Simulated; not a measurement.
# Hg6B2O7, r2SCAN: a self-consistent calculation at fixed positions

Program: an electronic-structure code (development build), plane waves with its own PAW datasets. The cell is a known structure type with other elements put in, at an estimated volume. It was generated, and needn't be a real material.

## Input

Lengths are in Å, energies in eV and positions fractional. Keys for the starting density, mixing and convergence are left out.

```yaml
crystal:
  lattice:
    - [5.734015, 3.74528, 0.0]
    - [5.734015, -3.74528, 0.0]
    - [2.163921, 0.0, -5.429407]
  atoms:
    - { symbol: Hg, position: [0.114, 0.114, 0.951] }
    - { symbol: Hg, position: [0.886, 0.886, 0.049] }
    - { symbol: Hg, position: [0.3578, 0.8732, 0.4211] }
    - { symbol: Hg, position: [0.1268, 0.6422, 0.5789] }
    - { symbol: Hg, position: [0.6422, 0.1268, 0.5789] }
    - { symbol: Hg, position: [0.8732, 0.3578, 0.4211] }
    - { symbol: B, position: [0.6491, 0.6491, 0.895] }
    - { symbol: B, position: [0.3509, 0.3509, 0.105] }
    - { symbol: O, position: [0.303, 0.303, 0.887] }
    - { symbol: O, position: [0.697, 0.697, 0.113] }
    - { symbol: O, position: [0.479, 0.143, 0.272] }
    - { symbol: O, position: [0.857, 0.521, 0.728] }
    - { symbol: O, position: [0.521, 0.857, 0.728] }
    - { symbol: O, position: [0.143, 0.479, 0.272] }
    - { symbol: O, position: [0.5, 0.5, 0.0] }
kpoints:
  mp_grid: { grid: [3, 3, 4], shift: [0.5, 0.5, 0.0] }
magnetization:
  spin_polarized: false
scf:
  occupations: { method: fermi_dirac, width: 0.0539 }
  lower_state_search: "off"
hamiltonian:
  pseudopotentials: { kind: paw }
  xc: r2scan
basis:
  ecutwfc: 500
```

## Result

- Free energy: -87254.0585 eV per cell, -5816.9372 eV per atom (its zero depends on the PAW datasets)
- Energy extrapolated to zero smearing: -87254.0030 eV per cell
- Valence electrons: 168
- k-points at the start of the run: 14
- Spin: not polarised

Electrons near each atom are the smooth valence density's integral over a sphere (radii in Å: Hg 1.40, B 1.15, O 0.95). The spheres may overlap, only waves up to 11 Å⁻¹ are summed, and the values aren't ionic charges.

| Atom | Electrons |
|---|---|
| Hg 1 | 18.69 |
| Hg 2 | 18.69 |
| Hg 3 | 18.63 |
| Hg 4 | 18.63 |
| Hg 5 | 18.63 |
| Hg 6 | 18.63 |
| B 7 | 3.93 |
| B 8 | 3.93 |
| O 9 | 5.71 |
| O 10 | 5.71 |
| O 11 | 5.70 |
| O 12 | 5.70 |
| O 13 | 5.70 |
| O 14 | 5.70 |
| O 15 | 5.73 |

Long-wave Fourier components of the smooth valence density, as its integral over the cell times exp(-iG·r), in electrons:

| h k l | d, Å | Re | Im |
|---|---|---|---|
| 0 1 0 | 6.128 | 12.8 | 0.00 |
| 1 0 0 | 6.128 | 12.8 | 0.00 |
| 0 0 1 | 5.429 | -13.0 | 0.00 |
| 1 1 0 | 5.327 | -7.20 | 0.00 |
| 1 1 1 | 4.791 | -10.6 | 0.00 |
| 0 1 1 | 4.576 | 12.1 | 0.00 |
| 1 0 1 | 4.576 | 12.1 | 0.00 |
| 1 -1 0 | 3.745 | -21.2 | 0.00 |
| 0 1 -1 | 3.692 | 10.1 | 0.00 |
| 1 0 -1 | 3.692 | 10.1 | 0.00 |
| 1 2 1 | 3.285 | -4.76 | 0.00 |
| 2 1 1 | 3.285 | -4.76 | 0.00 |
| 1 1 -1 | 3.248 | 4.67 | 0.00 |
| 1 2 0 | 3.209 | -1.69 | 0.00 |

This state isn't known to be the ground state.
